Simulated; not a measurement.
# ReCeO6Ba2, PBE: a self-consistent calculation at fixed positions

Program: an electronic-structure code (development build), plane waves with its own PAW datasets. The cell is a known structure type with other elements put in, at an estimated volume. It was generated, and needn't be a real material.

## Input

Lengths are in Å, energies in eV and positions fractional. Keys for the starting density, mixing and convergence are left out.

```yaml
crystal:
  lattice:
    - [0.0, 4.2703199, 4.2703199]
    - [4.2703199, 0.0, 4.2703199]
    - [4.2703199, 4.2703199, 0.0]
  atoms:
    - { symbol: Re, position: [0.0, 0.0, 0.0] }
    - { symbol: Ce, position: [0.5, 0.5, 0.5] }
    - { symbol: O, position: [0.75, 0.25, 0.25] }
    - { symbol: O, position: [0.25, 0.75, 0.25] }
    - { symbol: O, position: [0.25, 0.75, 0.75] }
    - { symbol: O, position: [0.75, 0.25, 0.75] }
    - { symbol: O, position: [0.25, 0.25, 0.75] }
    - { symbol: O, position: [0.75, 0.75, 0.25] }
    - { symbol: Ba, position: [0.25, 0.25, 0.25] }
    - { symbol: Ba, position: [0.75, 0.75, 0.75] }
kpoints:
  mp_grid: { grid: [4, 4, 4], shift: [0.0, 0.0, 0.0] }
magnetization:
  spin_polarized: true
scf:
  occupations: { method: fermi_dirac }
hamiltonian:
  pseudopotentials: { kind: paw }
  xc: pbe
basis:
  ecutwfc: 420
```

## Result

- Free energy: -32757.4064 eV per cell, -3275.7406 eV per atom (its zero depends on the PAW datasets)
- Energy extrapolated to zero smearing: -32757.3961 eV per cell
- Valence electrons: 83
- k-points at the start of the run: 8
- Spin: collinear
- Total spin moment of the cell: about 2.9 μB

Electrons near each atom are the smooth valence density's integral over a sphere (radii in Å: Re 1.40, Ce 1.40, O 0.95, Ba 1.40). The spheres may overlap, only waves up to 11 Å⁻¹ are summed, and the values aren't ionic charges. The spin moments are the program's own, from other spheres that don't overlap.

| Atom | Electrons | Spin moment, μB |
|---|---|---|
| Re 1 | 13.48 | 1.49 |
| Ce 2 | 9.99 | 0.11 |
| O 3 | 5.68 | 0.05 |
| O 4 | 5.68 | 0.05 |
| O 5 | 5.68 | 0.05 |
| O 6 | 5.68 | 0.05 |
| O 7 | 5.68 | 0.05 |
| O 8 | 5.68 | 0.05 |
| Ba 9 | 7.34 | 0.01 |
| Ba 10 | 7.34 | 0.01 |

Long-wave Fourier components of the smooth valence density, as its integral over the cell times exp(-iG·r), in electrons:

| h k l | d, Å | Re | Im |
|---|---|---|---|
| 0 0 1 | 4.931 | 3.41 | 0.00 |
| 0 1 0 | 4.931 | 3.41 | 0.00 |
| 1 0 0 | 4.931 | 3.41 | 0.00 |
| 1 1 1 | 4.931 | 3.41 | 0.00 |
| 0 1 1 | 4.270 | 17.4 | 0.00 |
| 1 0 1 | 4.270 | 17.4 | 0.00 |
| 1 1 0 | 4.270 | 17.4 | 0.00 |
| 0 1 -1 | 3.020 | 10.6 | 0.00 |
| 1 0 -1 | 3.020 | 10.6 | 0.00 |
| 1 1 2 | 3.020 | 10.6 | 0.00 |
| 1 2 1 | 3.020 | 10.6 | 0.00 |
| 1 -1 0 | 3.020 | 10.6 | 0.00 |
| 2 1 1 | 3.020 | 10.6 | 0.00 |
| 0 1 2 | 2.575 | 3.40 | 0.00 |

This state isn't known to be the ground state. An open f shell has many self-consistent states, and a run often ends in a higher one.
